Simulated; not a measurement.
# Cu2P2, PBE +U: a self-consistent calculation at fixed positions

Program: an electronic-structure code (development build), plane waves with its own PAW datasets. The cell is a known structure type with other elements put in, at an estimated volume. It was generated, and needn't be a real material.

## Input

Lengths are in Å, energies in eV and positions fractional. Keys for the starting density, mixing and convergence are left out.

```yaml
crystal:
  lattice:
    - [2.61619661, 2.61619661, 0.0]
    - [-2.61619661, 2.61619661, 0.0]
    - [0.0, 0.0, 5.23239322]
  atoms:
    - { symbol: Cu, position: [0.0, 0.0, 0.0], spin: 2.0 }
    - { symbol: Cu, position: [0.5, 0.5, 0.5], spin: 2.0 }
    - { symbol: P, position: [0.5, 0.0, 0.25] }
    - { symbol: P, position: [0.0, 0.5, 0.75] }
kpoints:
  mp_grid: { grid: [5, 5, 4], shift: [0.5, 0.5, 0.5] }
magnetization:
  spin_polarized: true
scf:
  occupations: { method: fermi_dirac, width: 0.0173 }
hamiltonian:
  pseudopotentials: { kind: paw }
  xc: pbe
  hubbard:
    projectors: all-electron-ortho-atomic
    sites: [{ species: Cu, l: d, u_eff: 6.14 }]
basis:
  ecutwfc: 420
```

## Result

- Free energy: -14758.7001 eV per cell, -3689.6750 eV per atom (its zero depends on the PAW datasets)
- Energy extrapolated to zero smearing: -14758.7001 eV per cell
- Valence electrons: 48
- k-points at the start of the run: 12
- Spin: collinear, with every site's spin moment under 0.01 μB

Electrons near each atom are the smooth valence density's integral over a sphere (radii in Å: Cu 1.40, P 1.39). The spheres may overlap, only waves up to 11 Å⁻¹ are summed, and the values aren't ionic charges.

| Atom | Electrons |
|---|---|
| Cu 1 | 18.97 |
| Cu 2 | 18.97 |
| P 3 | 4.55 |
| P 4 | 4.55 |

Long-wave Fourier components of the smooth valence density, as its integral over the cell times exp(-iG·r), in electrons:

| h k l | d, Å | Re | Im |
|---|---|---|---|
| 0 1 1 | 3.021 | 29.2 | -3.42 |
| 0 1 -1 | 3.021 | 29.2 | 3.42 |
| 1 0 1 | 3.021 | 29.2 | 3.42 |
| 1 0 -1 | 3.021 | 29.2 | -3.42 |
| 0 0 2 | 2.616 | 24.8 | 0.00 |
| 1 1 0 | 2.616 | 24.8 | 0.00 |
| 1 -1 0 | 2.616 | 24.8 | 0.00 |
| 0 2 0 | 1.850 | 21.6 | 0.00 |
| 1 1 2 | 1.850 | 21.6 | 0.00 |
| 1 1 -2 | 1.850 | 21.6 | 0.00 |
| 1 -1 2 | 1.850 | 21.6 | 0.00 |
| 1 -1 -2 | 1.850 | 21.6 | 0.00 |
| 2 0 0 | 1.850 | 21.6 | 0.00 |
| 0 1 3 | 1.578 | 18.1 | -0.28 |

This state isn't known to be the ground state.
